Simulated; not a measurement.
# Pb2Tl4Hf2S7, PBE: a self-consistent calculation at fixed positions

Program: an electronic-structure code (development build), plane waves with its own PAW datasets. The cell is a crystal's, with a point defect. It was generated, and needn't be a real material.

## Input

Lengths are in Å, energies in eV and positions fractional. Keys for the starting density, mixing and convergence are left out.

```yaml
crystal:
  lattice:
    - [-0.184055, 8.161818, 0.070445]
    - [8.004064, -4.254145, -0.10466]
    - [2.323823, -0.104409, -6.395079]
  atoms:
    - { symbol: Pb, position: [0.579012, 0.005836, 0.734461] }
    - { symbol: Pb, position: [0.368723, 0.978503, 0.270784] }
    - { symbol: Tl, position: [0.616824, 0.494136, 0.755437] }
    - { symbol: Tl, position: [0.148706, 0.496229, 0.704594] }
    - { symbol: Tl, position: [0.41953, 0.552946, 0.152297] }
    - { symbol: Tl, position: [0.825882, 0.468977, 0.240847] }
    - { symbol: Hf, position: [0.103994, 0.019782, 0.701905] }
    - { symbol: Hf, position: [0.883551, 0.998687, 0.283442] }
    - { symbol: S, position: [0.176082, 0.192053, 0.004281] }
    - { symbol: S, position: [0.786965, 0.788326, 0.961125] }
    - { symbol: S, position: [0.995532, 0.20745, 0.483896] }
    - { symbol: S, position: [0.405146, 0.151909, 0.549997] }
    - { symbol: S, position: [0.263587, 0.769032, 0.927177] }
    - { symbol: S, position: [0.557206, 0.741871, 0.520534] }
    - { symbol: S, position: [0.784604, 0.218776, 0.042703] }
kpoints:
  mp_grid: { grid: [3, 3, 3], shift: [0.5, 0.5, 0.0] }
magnetization:
  spin_polarized: true
scf:
  occupations: { method: cold, width: 0.1177 }
hamiltonian:
  pseudopotentials: { kind: paw }
  xc: pbe
total_charge: 1
basis:
  ecutwfc: 420
```

## Result

- Free energy: -107362.2512 eV per cell, -7157.4834 eV per atom (its zero depends on the PAW datasets)
- Energy extrapolated to zero smearing: -107362.2512 eV per cell
- Valence electrons: 173
- k-points at the start of the run: 14
- Spin: collinear
- Total spin moment of the cell: about -1.0 μB

Electrons near each atom are the smooth valence density's integral over a sphere (radii in Å: Pb 1.40, Tl 1.40, Hf 1.40, S 1.32). The spheres may overlap, only waves up to 11 Å⁻¹ are summed, and the values aren't ionic charges. The spin moments are the program's own, from other spheres that don't overlap.

| Atom | Electrons | Spin moment, μB |
|---|---|---|
| Pb 1 | 12.06 | 0.00 |
| Pb 2 | 11.78 | -0.02 |
| Tl 3 | 11.21 | 0.00 |
| Tl 4 | 11.16 | -0.01 |
| Tl 5 | 11.20 | 0.00 |
| Tl 6 | 11.14 | -0.01 |
| Hf 7 | 23.99 | -0.08 |
| Hf 8 | 23.76 | -0.09 |
| S 9 | 5.26 | -0.03 |
| S 10 | 5.27 | 0.00 |
| S 11 | 5.43 | -0.02 |
| S 12 | 5.60 | 0.00 |
| S 13 | 5.30 | 0.00 |
| S 14 | 5.29 | -0.01 |
| S 15 | 5.20 | -0.05 |

Long-wave Fourier components of the smooth valence density, as its integral over the cell times exp(-iG·r), in electrons:

| h k l | d, Å | Re | Im |
|---|---|---|---|
| 0 1 0 | 7.409 | 36.0 | -4.62 |
| 1 -1 0 | 7.255 | 23.8 | 9.62 |
| 1 0 0 | 7.039 | 11.4 | 0.74 |
| 0 0 1 | 6.374 | -5.57 | 4.84 |
| 0 1 1 | 5.971 | -15.7 | 4.47 |
| 1 -1 -1 | 5.301 | -16.2 | -3.33 |
| 1 0 1 | 5.127 | 16.1 | -0.20 |
| 1 0 -1 | 4.404 | -27.9 | 5.43 |
| 1 -1 1 | 4.400 | 8.57 | 2.83 |
| 1 -2 0 | 4.294 | 22.0 | -0.65 |
| 1 -2 -1 | 4.224 | -25.4 | 1.06 |
| 0 1 -1 | 4.166 | -16.9 | 6.50 |
| 1 1 0 | 4.159 | 21.5 | -17.6 |
| 2 -1 0 | 4.077 | 16.7 | 9.17 |

This state isn't known to be the ground state.
